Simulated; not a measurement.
# Cr2F6, PBE +U: a self-consistent calculation at fixed positions

Program: an electronic-structure code (development build), plane waves with its own PAW datasets. The cell is a known structure type with other elements put in, at an estimated volume. It was generated, and needn't be a real material.

## Input

Lengths are in Å, energies in eV and positions fractional. Keys for the starting density, mixing and convergence are left out.

```yaml
crystal:
  lattice:
    - [0.0, 3.91171563, 3.91171563]
    - [3.91171563, 0.0, 3.91171563]
    - [3.91171563, 3.91171563, 0.0]
  atoms:
    - { symbol: Cr, position: [0.0, 0.0, 0.0], spin: -0.27 }
    - { symbol: Cr, position: [0.5, 0.5, 0.5], spin: 0.27 }
    - { symbol: F, position: [0.75, 0.25, 0.25] }
    - { symbol: F, position: [0.25, 0.75, 0.75] }
    - { symbol: F, position: [0.25, 0.75, 0.25] }
    - { symbol: F, position: [0.75, 0.25, 0.75] }
    - { symbol: F, position: [0.25, 0.25, 0.75] }
    - { symbol: F, position: [0.75, 0.75, 0.25] }
kpoints:
  mp_grid: { grid: [4, 4, 4], shift: [0.0, 0.0, 0.0] }
magnetization:
  spin_polarized: true
scf:
  occupations: { method: fermi_dirac, width: 0.0531 }
  lower_state_search: "off"
hamiltonian:
  pseudopotentials: { kind: paw }
  xc: pbe
  hubbard:
    projectors: all-electron-ortho-atomic
    sites: [{ species: Cr, l: d, u_eff: 4.65 }]
basis:
  ecutwfc: 420
```

## Result

- Free energy: -11605.3456 eV per cell, -1450.6682 eV per atom (its zero depends on the PAW datasets)
- Valence electrons: 70
- Spin: collinear
- Total spin moment of the cell: about 0.0 μB

Electrons near each atom are the smooth valence density's integral over a sphere (radii in Å: Cr 1.40, F 0.96). The spheres may overlap, only waves up to 11 Å⁻¹ are summed, and the values aren't ionic charges. The spin moments are the program's own, from other spheres that don't overlap.

| Atom | Electrons | Spin moment, μB |
|---|---|---|
| Cr 1 | 13.66 | -2.46 |
| Cr 2 | 13.66 | 2.46 |
| F 3 | 6.74 | 0.00 |
| F 4 | 6.74 | 0.00 |
| F 5 | 6.74 | 0.00 |
| F 6 | 6.74 | 0.00 |
| F 7 | 6.74 | 0.00 |
| F 8 | 6.74 | 0.00 |

Long-wave Fourier components of the smooth valence density, as the integral over the cell of the density times exp(-iG·r), in electrons:

| h k l | d, Å | Re | Im |
|---|---|---|---|
| 0 1 1 | 3.912 | 33.0 | 0.00 |
| 1 0 1 | 3.912 | 33.0 | 0.00 |
| 1 1 0 | 3.912 | 33.0 | 0.00 |
| 0 1 -1 | 2.766 | 6.77 | 0.00 |
| 1 0 -1 | 2.766 | 6.77 | 0.00 |
| 1 1 2 | 2.766 | 6.77 | 0.00 |
| 1 -1 0 | 2.766 | 6.77 | 0.00 |
| 1 2 1 | 2.766 | 6.77 | 0.00 |
| 2 1 1 | 2.766 | 6.77 | 0.00 |
| 0 0 2 | 2.258 | -12.1 | 0.00 |
| 0 2 0 | 2.258 | -12.1 | 0.00 |
| 2 0 0 | 2.258 | -12.1 | 0.00 |
| 2 2 2 | 2.258 | -12.1 | 0.00 |
| 0 2 2 | 1.956 | 36.3 | 0.00 |

This state isn't known to be the ground state.
